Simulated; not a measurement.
# H2Cl4O8, a composed functional: a self-consistent calculation at fixed positions

Program: an electronic-structure code (development build), plane waves with its own PAW datasets. The cell is a known structure type with other elements put in, at an estimated volume, with no exact symmetry. It was generated, and needn't be a real material.

## Input

Lengths are in Å, energies in eV and positions fractional. Keys for the starting density, mixing and convergence are left out.

```yaml
crystal:
  lattice:
    - [5.60024522, -0.00330055, 0.02229489]
    - [2.80364134, -5.95137075, -0.01528072]
    - [-0.02229084, -0.02478245, -5.55283277]
  atoms:
    - { symbol: H, position: [0.242673, 0.492286, 0.742408] }
    - { symbol: H, position: [0.763532, 0.482426, 0.256026] }
    - { symbol: Cl, position: [0.587491, 0.850699, 0.732022] }
    - { symbol: Cl, position: [0.90711, 0.153913, 0.745422] }
    - { symbol: Cl, position: [0.437173, 0.142666, 0.257884] }
    - { symbol: Cl, position: [0.079519, 0.836661, 0.242352] }
    - { symbol: O, position: [0.469893, 0.702664, 0.882158] }
    - { symbol: O, position: [0.008551, 0.303317, 0.882721] }
    - { symbol: O, position: [0.712775, 0.281973, 0.592845] }
    - { symbol: O, position: [0.785861, 0.702494, 0.600809] }
    - { symbol: O, position: [0.512499, 0.290226, 0.087737] }
    - { symbol: O, position: [0.976578, 0.697132, 0.092514] }
    - { symbol: O, position: [0.311342, 0.710188, 0.405994] }
    - { symbol: O, position: [0.192983, 0.282056, 0.391893] }
kpoints:
  mp_grid: { grid: [4, 3, 3], shift: [0.5, 0.0, 0.0] }
magnetization:
  spin_polarized: false
scf:
  occupations: { method: fermi_dirac }
  lower_state_search: "off"
hamiltonian:
  pseudopotentials: { kind: paw }
  xc: { exchange: { pbe: 0.8, b88: 0.2 }, correlation: lyp }
basis:
  ecutwfc: 420
```

## Result

- Free energy: -8873.8502 eV per cell, -633.8464 eV per atom (its zero depends on the PAW datasets)
- Energy extrapolated to zero smearing: -8873.7118 eV per cell
- Valence electrons: 78
- k-points at the start of the run: 18
- Spin: not polarised

Electrons near each atom are the smooth valence density's integral over a sphere (radii in Å: H 0.66, Cl 1.28, O 0.95). The spheres may overlap, only waves up to 11 Å⁻¹ are summed, and the values aren't ionic charges.

| Atom | Electrons |
|---|---|
| H 1 | 0.36 |
| H 2 | 0.36 |
| Cl 3 | 8.17 |
| Cl 4 | 8.46 |
| Cl 5 | 7.74 |
| Cl 6 | 7.73 |
| O 7 | 5.60 |
| O 8 | 5.71 |
| O 9 | 6.08 |
| O 10 | 6.08 |
| O 11 | 5.71 |
| O 12 | 5.72 |
| O 13 | 5.76 |
| O 14 | 5.79 |

Long-wave Fourier components of the smooth valence density, as its integral over the cell times exp(-iG·r), in electrons:

| h k l | d, Å | Re | Im |
|---|---|---|---|
| 0 1 0 | 5.949 | -0.78 | -0.05 |
| 0 0 1 | 5.553 | -1.21 | 1.20 |
| 1 1 0 | 5.069 | -0.34 | -0.50 |
| 1 0 0 | 5.065 | -0.40 | 1.36 |
| 0 1 1 | 4.077 | -1.39 | -0.66 |
| 0 1 -1 | 4.041 | -1.08 | 0.56 |
| 1 0 -1 | 3.763 | 17.0 | -0.74 |
| 1 1 -1 | 3.750 | -15.9 | 1.64 |
| 1 1 1 | 3.737 | 15.9 | 3.34 |
| 1 0 1 | 3.721 | -15.1 | -0.71 |
| 1 2 0 | 3.239 | 0.48 | 0.92 |
| 1 -1 0 | 3.235 | -1.96 | 0.98 |
| 0 2 0 | 2.975 | -32.6 | -1.46 |
| 1 -1 -1 | 2.810 | 17.0 | -1.73 |

This state isn't known to be the ground state.
